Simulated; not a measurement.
# Yb2Fe4, PBE: a self-consistent calculation at fixed positions

Program: an electronic-structure code (development build), plane waves with its own PAW datasets. The cell matches entry 1523019 of the Crystallography Open Database, at 1.020 times its volume per atom.

## Input

Lengths are in Å, energies in eV and positions fractional. Keys for the starting density, mixing and convergence are left out.

```yaml
crystal:
  lattice:
    - [0.0, 3.63953935, 3.63953935]
    - [3.63953935, 0.0, 3.63953935]
    - [3.63953935, 3.63953935, 0.0]
  atoms:
    - { symbol: Yb, position: [0.0, 0.0, 0.0] }
    - { symbol: Yb, position: [0.25, 0.25, 0.25] }
    - { symbol: Fe, position: [0.625, 0.625, 0.625] }
    - { symbol: Fe, position: [0.125, 0.625, 0.625] }
    - { symbol: Fe, position: [0.625, 0.625, 0.125] }
    - { symbol: Fe, position: [0.625, 0.125, 0.625] }
kpoints:
  mp_grid: { grid: [4, 4, 4], shift: [0.0, 0.0, 0.0] }
magnetization:
  spin_polarized: true
scf:
  occupations: { method: fermi_dirac }
hamiltonian:
  pseudopotentials: { kind: paw }
  xc: pbe
basis:
  ecutwfc: 420
```

## Result

- Free energy: -45511.6527 eV per cell, -7585.2755 eV per atom (its zero depends on the PAW datasets)
- Energy extrapolated to zero smearing: -45511.4223 eV per cell
- Valence electrons: 112
- k-points at the start of the run: 8
- Spin: collinear
- Total spin moment of the cell: about 8.4 μB

Electrons near each atom are the smooth valence density's integral over a sphere (radii in Å: Yb 1.40, Fe 1.40). The spheres may overlap, only waves up to 11 Å⁻¹ are summed, and the values aren't ionic charges. The spin moments are the program's own, from other spheres that don't overlap.

| Atom | Electrons | Spin moment, μB |
|---|---|---|
| Yb 1 | 22.22 | 0.20 |
| Yb 2 | 22.22 | 0.20 |
| Fe 3 | 15.71 | 2.12 |
| Fe 4 | 15.71 | 2.12 |
| Fe 5 | 15.71 | 2.12 |
| Fe 6 | 15.71 | 2.12 |

Long-wave Fourier components of the smooth valence density, as its integral over the cell times exp(-iG·r), in electrons:

| h k l | d, Å | Re | Im |
|---|---|---|---|
| 0 0 1 | 4.203 | 0.45 | -0.45 |
| 0 1 0 | 4.203 | 0.45 | -0.45 |
| 1 0 0 | 4.203 | 0.45 | -0.45 |
| 1 1 1 | 4.203 | 0.45 | 0.45 |
| 0 1 -1 | 2.574 | 29.6 | 0.00 |
| 1 0 -1 | 2.574 | 29.6 | 0.00 |
| 1 1 2 | 2.574 | 29.6 | 0.00 |
| 1 -1 0 | 2.574 | 29.6 | 0.00 |
| 1 2 1 | 2.574 | 29.6 | 0.00 |
| 2 1 1 | 2.574 | 29.6 | 0.00 |
| 0 1 2 | 2.195 | 25.9 | 25.9 |
| 0 2 1 | 2.195 | 25.9 | 25.9 |
| 1 0 2 | 2.195 | 25.9 | 25.9 |
| 1 1 -1 | 2.195 | 25.9 | -25.9 |

This state isn't known to be the ground state.
